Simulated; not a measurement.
# CDy3B, BLYP: a self-consistent calculation at fixed positions

Program: an electronic-structure code (development build), plane waves with its own PAW datasets. The cell is a known structure type with other elements put in, then strained and with its atoms displaced. It was generated, and needn't be a real material.

## Input

Lengths are in Å, energies in eV and positions fractional. Keys for the starting density, mixing and convergence are left out.

```yaml
crystal:
  lattice:
    - [4.417688, 0.191017, 0.062277]
    - [0.191017, 4.814, -0.048154]
    - [0.062277, -0.048154, 4.636408]
  atoms:
    - { symbol: C, position: [0.505819, 0.499448, 0.513669] }
    - { symbol: Dy, position: [0.525381, 0.515274, 0.996286] }
    - { symbol: Dy, position: [0.007458, 0.50192, 0.507857] }
    - { symbol: Dy, position: [0.504707, 0.012651, 0.49996] }
    - { symbol: B, position: [0.993448, 0.015593, 0.99856] }
kpoints:
  mp_grid: { grid: [4, 4, 4], shift: [0.5, 0.5, 0.0] }
magnetization:
  spin_polarized: false
scf:
  occupations: { method: fermi_dirac }
  lower_state_search: "off"
hamiltonian:
  pseudopotentials: { kind: paw }
  xc: blyp
basis:
  ecutwfc: 420
```

## Result

- Free energy: -32278.1131 eV per cell, -6455.6226 eV per atom (its zero depends on the PAW datasets)
- Energy extrapolated to zero smearing: -32277.2412 eV per cell
- Valence electrons: 67
- k-points at the start of the run: 32
- Spin: not polarised

Electrons near each atom are the smooth valence density's integral over a sphere (radii in Å: C 1.06, Dy 1.40, B 1.15). The spheres may overlap, only waves up to 11 Å⁻¹ are summed, and the values aren't ionic charges.

| Atom | Electrons |
|---|---|
| C 1 | 3.99 |
| Dy 2 | 18.13 |
| Dy 3 | 18.26 |
| Dy 4 | 18.04 |
| B 5 | 2.23 |

Long-wave Fourier components of the smooth valence density, as its integral over the cell times exp(-iG·r), in electrons:

| h k l | d, Å | Re | Im |
|---|---|---|---|
| 0 1 0 | 4.800 | -17.4 | 0.20 |
| 0 0 1 | 4.634 | -17.1 | 1.50 |
| 1 0 0 | 4.405 | -16.6 | 2.45 |
| 1 1 0 | 3.389 | -9.51 | -1.35 |
| 0 1 -1 | 3.372 | -9.04 | 3.32 |
| 0 1 1 | 3.298 | -9.04 | 0.84 |
| 1 0 1 | 3.240 | -8.86 | 2.44 |
| 1 0 -1 | 3.148 | -8.71 | 2.15 |
| 1 -1 0 | 3.119 | -8.91 | -0.93 |
| 1 1 1 | 2.744 | 34.0 | -5.08 |
| 1 1 -1 | 2.727 | 33.8 | -4.85 |
| 1 -1 1 | 2.630 | 33.2 | -0.41 |
| 1 -1 -1 | 2.547 | 32.3 | -0.22 |
| 0 2 0 | 2.400 | 33.9 | -4.07 |

This state isn't known to be the ground state.
